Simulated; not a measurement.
# C8Ga2Sc3Na, r2SCAN: a self-consistent calculation at fixed positions

Program: an electronic-structure code (development build), plane waves with its own PAW datasets. The cell is a known structure type with other elements put in, then strained and with its atoms displaced. It was generated, and needn't be a real material.

## Input

Lengths are in Å, energies in eV and positions fractional. Keys for the starting density, mixing and convergence are left out.

```yaml
crystal:
  lattice:
    - [6.40761, -0.004071, -0.00216]
    - [-3.207331, 5.55895, 0.000586]
    - [-0.00174, -0.00046, 5.164923]
  atoms:
    - { symbol: C, position: [0.362463, 0.721304, 0.790429] }
    - { symbol: C, position: [0.658885, 0.314352, 0.188187] }
    - { symbol: C, position: [0.653499, 0.83512, 0.228009] }
    - { symbol: C, position: [0.224448, 0.841158, 0.236467] }
    - { symbol: C, position: [0.213868, 0.369264, 0.203817] }
    - { symbol: C, position: [0.841261, 0.636072, 0.733113] }
    - { symbol: C, position: [0.843875, 0.162743, 0.780494] }
    - { symbol: C, position: [0.339825, 0.178622, 0.78494] }
    - { symbol: Ga, position: [0.359908, 0.664185, 0.397655] }
    - { symbol: Ga, position: [0.691567, 0.312963, 0.61031] }
    - { symbol: Sc, position: [0.524921, 0.004643, 0.995536] }
    - { symbol: Sc, position: [0.030249, 0.479465, 0.013835] }
    - { symbol: Sc, position: [0.512347, 0.469462, 0.011828] }
    - { symbol: Na, position: [0.978835, 0.004397, 0.496353] }
kpoints:
  mp_grid: { grid: [3, 3, 4], shift: [0.5, 0.0, 0.5] }
magnetization:
  spin_polarized: false
scf:
  occupations: { method: fermi_dirac }
  lower_state_search: "off"
hamiltonian:
  pseudopotentials: { kind: paw }
  xc: r2scan
total_charge: 1
basis:
  ecutwfc: 500
```

## Result

- Free energy: -17482.8867 eV per cell, -1248.7776 eV per atom (its zero depends on the PAW datasets)
- Energy extrapolated to zero smearing: -17482.7159 eV per cell
- Valence electrons: 99
- k-points at the start of the run: 18
- Spin: not polarised

Electrons near each atom are the smooth valence density's integral over a sphere (radii in Å: C 1.06, Ga 1.40, Sc 1.40, Na 1.40). The spheres may overlap, only waves up to 11 Å⁻¹ are summed, and the values aren't ionic charges.

| Atom | Electrons |
|---|---|
| C 1 | 3.57 |
| C 2 | 3.72 |
| C 3 | 3.55 |
| C 4 | 3.42 |
| C 5 | 3.77 |
| C 6 | 3.36 |
| C 7 | 3.58 |
| C 8 | 3.37 |
| Ga 9 | 13.11 |
| Ga 10 | 12.79 |
| Sc 11 | 10.98 |
| Sc 12 | 10.31 |
| Sc 13 | 10.65 |
| Na 14 | 8.54 |

Long-wave Fourier components of the smooth valence density, as its integral over the cell times exp(-iG·r), in electrons:

| h k l | d, Å | Re | Im |
|---|---|---|---|
| 0 1 0 | 5.557 | -10.6 | -4.10 |
| 1 -1 0 | 5.554 | -14.9 | 6.17 |
| 1 0 0 | 5.548 | -15.3 | 2.53 |
| 0 0 1 | 5.165 | 5.98 | -0.81 |
| 0 1 -1 | 3.784 | -18.6 | -6.08 |
| 1 -1 -1 | 3.783 | -18.1 | 1.49 |
| 0 1 1 | 3.783 | 3.88 | -1.65 |
| 1 0 -1 | 3.782 | 3.81 | -5.23 |
| 1 -1 1 | 3.781 | 4.46 | -4.08 |
| 1 0 1 | 3.779 | -20.2 | 0.63 |
| 1 -2 0 | 3.209 | 17.7 | -0.70 |
| 1 1 0 | 3.205 | 18.7 | 0.65 |
| 2 -1 0 | 3.204 | 18.7 | -1.75 |
| 0 2 0 | 2.779 | 5.48 | 2.89 |

This state isn't known to be the ground state.
